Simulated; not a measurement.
# Cr12Ga4, PBE: a self-consistent calculation at fixed positions

Program: an electronic-structure code (development build), plane waves with its own PAW datasets. The cell is a slab in vacuum. It was generated, and needn't be a real material.

## Input

Lengths are in Å, energies in eV and positions fractional. Keys for the starting density, mixing and convergence are left out.

```yaml
crystal:
  lattice:
    - [6.790213, 0.0, 0.0]
    - [0.164035, 4.557543, 0.0]
    - [0.0, 0.0, 14.455125]
  atoms:
    - { symbol: Cr, position: [0.930787, 0.496557, 0.023118] }
    - { symbol: Cr, position: [0.432247, 0.482303, 0.240244] }
    - { symbol: Cr, position: [0.652884, 0.040341, 0.028675] }
    - { symbol: Cr, position: [0.17922, 0.015131, 0.241521] }
    - { symbol: Cr, position: [0.669354, 0.494969, 0.142765] }
    - { symbol: Cr, position: [0.185355, 0.481646, 0.364168] }
    - { symbol: Cr, position: [0.96195, 0.99906, 0.134928] }
    - { symbol: Cr, position: [0.431779, 0.985729, 0.361165] }
    - { symbol: Cr, position: [0.310446, 0.730407, 0.072878] }
    - { symbol: Cr, position: [0.816272, 0.718632, 0.30006] }
    - { symbol: Cr, position: [0.300984, 0.236207, 0.08108] }
    - { symbol: Cr, position: [0.795761, 0.240221, 0.303021] }
    - { symbol: Ga, position: [0.567118, 0.992981, 0.194062] }
    - { symbol: Ga, position: [0.043475, 0.967487, 0.402503] }
    - { symbol: Ga, position: [0.058733, 0.494661, 0.194945] }
    - { symbol: Ga, position: [0.549731, 0.457139, 0.411884] }
kpoints:
  mp_grid: { grid: [3, 4, 1], shift: [0.0, 0.5, 0.0] }
magnetization:
  spin_polarized: false
scf:
  occupations: { method: fermi_dirac }
  lower_state_search: "off"
hamiltonian:
  pseudopotentials: { kind: paw }
  xc: pbe
basis:
  ecutwfc: 420
```

## Result

- Free energy: -55652.5130 eV per cell, -3478.2821 eV per atom (its zero depends on the PAW datasets)
- Energy extrapolated to zero smearing: -55652.1849 eV per cell
- Valence electrons: 220
- k-points at the start of the run: 6
- Spin: not polarised

Electrons near each atom are the smooth valence density's integral over a sphere (radii in Å: Cr 1.40, Ga 1.40). The spheres may overlap, only waves up to 11 Å⁻¹ are summed, and the values aren't ionic charges.

| Atom | Electrons |
|---|---|
| Cr 1 | 13.06 |
| Cr 2 | 13.90 |
| Cr 3 | 13.14 |
| Cr 4 | 13.93 |
| Cr 5 | 13.80 |
| Cr 6 | 13.42 |
| Cr 7 | 13.72 |
| Cr 8 | 13.39 |
| Cr 9 | 13.47 |
| Cr 10 | 13.79 |
| Cr 11 | 13.66 |
| Cr 12 | 13.81 |
| Ga 13 | 12.71 |
| Ga 14 | 12.26 |
| Ga 15 | 12.73 |
| Ga 16 | 12.19 |

Long-wave Fourier components of the smooth valence density, as its integral over the cell times exp(-iG·r), in electrons:

| h k l | d, Å | Re | Im |
|---|---|---|---|
| 0 0 1 | 14.455 | 31.4 | -150 |
| 0 0 2 | 7.228 | -24.8 | -10.3 |
| 1 0 0 | 6.786 | -1.87 | -2.96 |
| 1 0 1 | 6.143 | -1.74 | 6.65 |
| 1 0 -1 | 6.143 | 5.75 | 4.30 |
| 1 0 2 | 4.947 | -1.67 | -0.80 |
| 1 0 -2 | 4.947 | -2.05 | -1.53 |
| 0 0 3 | 4.818 | 23.4 | -32.7 |
| 0 1 0 | 4.558 | -2.10 | -7.01 |
| 0 1 1 | 4.347 | -3.77 | -1.13 |
| 0 1 -1 | 4.347 | 4.55 | -2.90 |
| 1 0 3 | 3.929 | -10.1 | 9.60 |
| 1 0 -3 | 3.929 | 15.3 | -0.12 |
| 0 1 2 | 3.855 | -0.94 | -0.97 |

This state isn't known to be the ground state.
